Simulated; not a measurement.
# C2Cl2H4, a composed functional: a self-consistent calculation at fixed positions

Program: an electronic-structure code (development build), plane waves with its own PAW datasets. The system is an isolated atom, molecule or cluster in a periodic box.

## Input

Lengths are in Å, energies in eV and positions fractional. Keys for the starting density, mixing and convergence are left out.

```yaml
crystal:
  lattice:
    - [10.32685, 0.0, 0.0]
    - [0.0, 9.706683, 0.0]
    - [0.0, 0.0, 10.302155]
  atoms:
    - { symbol: C, position: [0.498655861, 0.524298894, 0.57389334], spin: 0.25 }
    - { symbol: C, position: [0.561400072, 0.474275593, 0.450179242], spin: 0.25 }
    - { symbol: Cl, position: [0.354559469, 0.608596215, 0.545415706], spin: 0.25 }
    - { symbol: H, position: [0.571093338, 0.588898152, 0.631007756], spin: 0.0 }
    - { symbol: H, position: [0.485994095, 0.435199238, 0.635281061], spin: 0.0 }
    - { symbol: Cl, position: [0.645440531, 0.60384302, 0.364718939], spin: 0.25 }
    - { symbol: H, position: [0.48427385, 0.433115542, 0.386703296], spin: 0.0 }
    - { symbol: H, position: [0.635483297, 0.391403785, 0.466860059], spin: 0.0 }
kpoints:
  mp_grid: { grid: [1, 1, 1], shift: [0.0, 0.0, 0.0] }
magnetization:
  spin_polarized: true
scf:
  occupations: { method: gaussian, width: 0.0818 }
hamiltonian:
  pseudopotentials: { kind: paw }
  xc: { exchange: r2scan, correlation: pbe }
basis:
  ecutwfc: 500
total_charge: 1
```

## Result

- Free energy: -2728.8442 eV per cell, -341.1055 eV per atom (its zero depends on the PAW datasets)
- Energy extrapolated to zero smearing: -2728.8435 eV per cell
- Valence electrons: 25
- k-points at the start of the run: 1
- Spin: collinear
- Total spin moment of the cell: about 1.0 μB

Electrons near each atom are the smooth valence density's integral over a sphere (radii in Å: C 1.06, Cl 1.28, H 0.66). The spheres may overlap, only waves up to 11 Å⁻¹ are summed, and the values aren't ionic charges. The spin moments are the program's own, from other spheres that don't overlap.

| Atom | Electrons | Spin moment, μB |
|---|---|---|
| C 1 | 4.57 | 0.01 |
| C 2 | 4.51 | 0.01 |
| Cl 3 | 6.26 | 0.17 |
| H 4 | 0.80 | 0.01 |
| H 5 | 0.87 | 0.02 |
| Cl 6 | 6.20 | 0.21 |
| H 7 | 0.85 | 0.01 |
| H 8 | 0.82 | 0.02 |

Long-wave Fourier components of the smooth valence density, as its integral over the cell times exp(-iG·r), in electrons:

| h k l | d, Å | Re | Im |
|---|---|---|---|
| 1 0 0 | 10.327 | -18.2 | 2.23 |
| 0 0 1 | 10.302 | -20.0 | -1.95 |
| 0 1 0 | 9.707 | -20.4 | 7.07 |
| 1 0 1 | 7.293 | 19.9 | 0.05 |
| 1 0 -1 | 7.293 | 9.42 | -1.24 |
| 1 1 0 | 7.073 | 15.6 | -6.01 |
| 1 -1 0 | 7.073 | 14.7 | 1.95 |
| 0 1 1 | 7.065 | 17.1 | -3.97 |
| 0 1 -1 | 7.065 | 15.5 | -6.63 |
| 1 1 1 | 5.831 | -17.7 | 5.93 |
| 1 1 -1 | 5.831 | -9.37 | 1.52 |
| 1 -1 1 | 5.831 | -14.7 | -5.07 |
| 1 -1 -1 | 5.831 | -7.29 | 0.63 |
| 2 0 0 | 5.163 | 4.95 | -3.32 |

This state isn't known to be the ground state.
